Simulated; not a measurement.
# Cd2H4O4, a composed functional: a self-consistent calculation at fixed positions

Program: an electronic-structure code (development build), plane waves with its own PAW datasets. The cell comes from a database entry, at a slightly scaled volume.

## Input

Lengths are in Å, energies in eV and positions fractional. Keys for the starting density, mixing and convergence are left out.

```yaml
crystal:
  lattice:
    - [-0.089698, 0.0, 3.380126]
    - [5.626259, 0.0, 0.0]
    - [2.76828, 5.07744, 1.690063]
  atoms:
    - { symbol: Cd, position: [0.84746, 0.84746, 0.30508] }
    - { symbol: Cd, position: [0.15254, 0.15254, 0.69492] }
    - { symbol: H, position: [0.162532, 0.675914, 0.67609] }
    - { symbol: H, position: [0.838622, 0.352004, 0.32391] }
    - { symbol: H, position: [0.832, 0.5, 0.0] }
    - { symbol: O, position: [0.489, 0.115, 0.0] }
    - { symbol: O, position: [0.2154, 0.5994, 0.5592] }
    - { symbol: O, position: [0.7746, 0.1586, 0.4408] }
    - { symbol: H, position: [0.25, 0.666, 0.0] }
    - { symbol: O, position: [0.942, 0.687, 0.0] }
kpoints:
  mp_grid: { grid: [4, 3, 2], shift: [0, 0, 0] }
magnetization:
  spin_polarized: false
scf:
  occupations: { method: cold, width: 0.0193 }
hamiltonian:
  pseudopotentials: { kind: paw }
  xc:
    exchange: pbe
    correlation: pbe
    exx: { coeff: 0.481, omega: 0.258 }
basis:
  ecutwfc: 420
```

## Result

The hybrid ran on the mesh above. Its free energy and density were then corrected to a 6×4×4 mesh, by adding the change that a PBE run showed between the two meshes.

- Free energy: -18852.7431 eV per cell, -1885.2743 eV per atom (its zero depends on the PAW datasets)
- Valence electrons: 68
- k-points at the start of the run: 14
- Spin: not polarised

Electrons near each atom are the smooth valence density's integral over a sphere (radii in Å: Cd 1.40, H 0.66, O 0.95). The spheres may overlap, only waves up to 11 Å⁻¹ are summed, and the values aren't ionic charges.

| Atom | Electrons |
|---|---|
| Cd 1 | 18.72 |
| Cd 2 | 18.72 |
| H 3 | 1.09 |
| H 4 | 1.09 |
| H 5 | 0.73 |
| O 6 | 5.60 |
| O 7 | 5.91 |
| O 8 | 5.91 |
| H 9 | 0.85 |
| O 10 | 5.90 |

Long-wave Fourier components of the smooth valence density, as its integral over the cell times exp(-iG·r), in electrons:

| h k l | d, Å | Re | Im |
|---|---|---|---|
| 0 0 1 | 5.077 | -10.0 | 0.00 |
| 0 1 0 | 4.920 | 18.3 | 0.40 |
| 0 1 1 | 4.920 | 18.3 | 0.40 |
| 1 0 0 | 3.207 | 18.3 | 1.31 |
| 1 0 1 | 3.207 | 18.3 | 1.31 |
| 1 -1 0 | 2.932 | 14.9 | -2.00 |
| 0 1 2 | 2.900 | -20.1 | 4.72 |
| 0 1 -1 | 2.900 | -20.1 | 4.72 |
| 1 1 1 | 2.864 | 12.5 | -0.38 |
| 0 2 1 | 2.812 | 25.0 | 1.01 |
| 1 -1 1 | 2.539 | -5.63 | -11.9 |
| 1 -1 -1 | 2.539 | -5.64 | -11.9 |
| 0 0 2 | 2.539 | -4.27 | 0.00 |
| 1 1 0 | 2.494 | -8.15 | 10.3 |

This state isn't known to be the ground state.
